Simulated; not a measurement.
# Pd2LaAu3, a composed functional: a self-consistent calculation at fixed positions

Program: an electronic-structure code (development build), plane waves with its own PAW datasets. The cell is a known structure type with other elements put in, then strained and with its atoms displaced. It was generated, and needn't be a real material.

## Input

Lengths are in Å, energies in eV and positions fractional. Keys for the starting density, mixing and convergence are left out.

```yaml
crystal:
  lattice:
    - [5.773396, 6.6e-05, -0.000356]
    - [-2.886641, 4.999762, -0.000157]
    - [-0.000273, -0.000297, 4.430981]
  atoms:
    - { symbol: Pd, position: [0.328462, 0.666247, 0.000366] }
    - { symbol: Pd, position: [0.672014, 0.337121, 0.000176] }
    - { symbol: La, position: [0.005555, 0.002527, 0.993107] }
    - { symbol: Au, position: [0.500344, 0.999678, 0.499006] }
    - { symbol: Au, position: [0.495679, 0.490254, 0.482869] }
    - { symbol: Au, position: [0.994665, 0.498734, 0.494225] }
kpoints:
  mp_grid: { grid: [4, 4, 4], shift: [0.0, 0.0, 0.5] }
magnetization:
  spin_polarized: false
scf:
  occupations: { method: fermi_dirac, width: 0.0512 }
  lower_state_search: "off"
hamiltonian:
  pseudopotentials: { kind: paw }
  xc: { exchange: r2scan, correlation: pbesol }
basis:
  ecutwfc: 500
```

## Result

- Free energy: -59798.6008 eV per cell, -9966.4335 eV per atom (its zero depends on the PAW datasets)
- Energy extrapolated to zero smearing: -59798.5804 eV per cell
- Valence electrons: 104
- k-points at the start of the run: 32
- Spin: not polarised

Electrons near each atom are the smooth valence density's integral over a sphere (radii in Å: Pd 1.40, La 1.40, Au 1.40). The spheres may overlap, only waves up to 11 Å⁻¹ are summed, and the values aren't ionic charges.

| Atom | Electrons |
|---|---|
| Pd 1 | 17.31 |
| Pd 2 | 17.33 |
| La 3 | 8.03 |
| Au 4 | 17.89 |
| Au 5 | 17.89 |
| Au 6 | 17.91 |

Long-wave Fourier components of the smooth valence density, as its integral over the cell times exp(-iG·r), in electrons:

| h k l | d, Å | Re | Im |
|---|---|---|---|
| 1 0 0 | 5.000 | -23.2 | -0.11 |
| 1 -1 0 | 5.000 | -24.5 | -1.16 |
| 0 1 0 | 5.000 | -24.3 | -1.01 |
| 0 0 1 | 4.431 | -9.32 | -2.03 |
| 1 0 -1 | 3.317 | 5.41 | -1.46 |
| 0 1 -1 | 3.316 | 4.41 | -1.06 |
| 1 -1 -1 | 3.316 | 4.43 | 1.11 |
| 1 -1 1 | 3.316 | 4.35 | -0.11 |
| 0 1 1 | 3.316 | 4.27 | 2.89 |
| 1 0 1 | 3.316 | 5.35 | 0.95 |
| 2 -1 0 | 2.887 | 14.8 | -0.70 |
| 1 1 0 | 2.887 | 14.8 | 0.08 |
| 1 -2 0 | 2.887 | 14.9 | 1.79 |
| 2 0 0 | 2.500 | 20.9 | 0.98 |

This state isn't known to be the ground state.
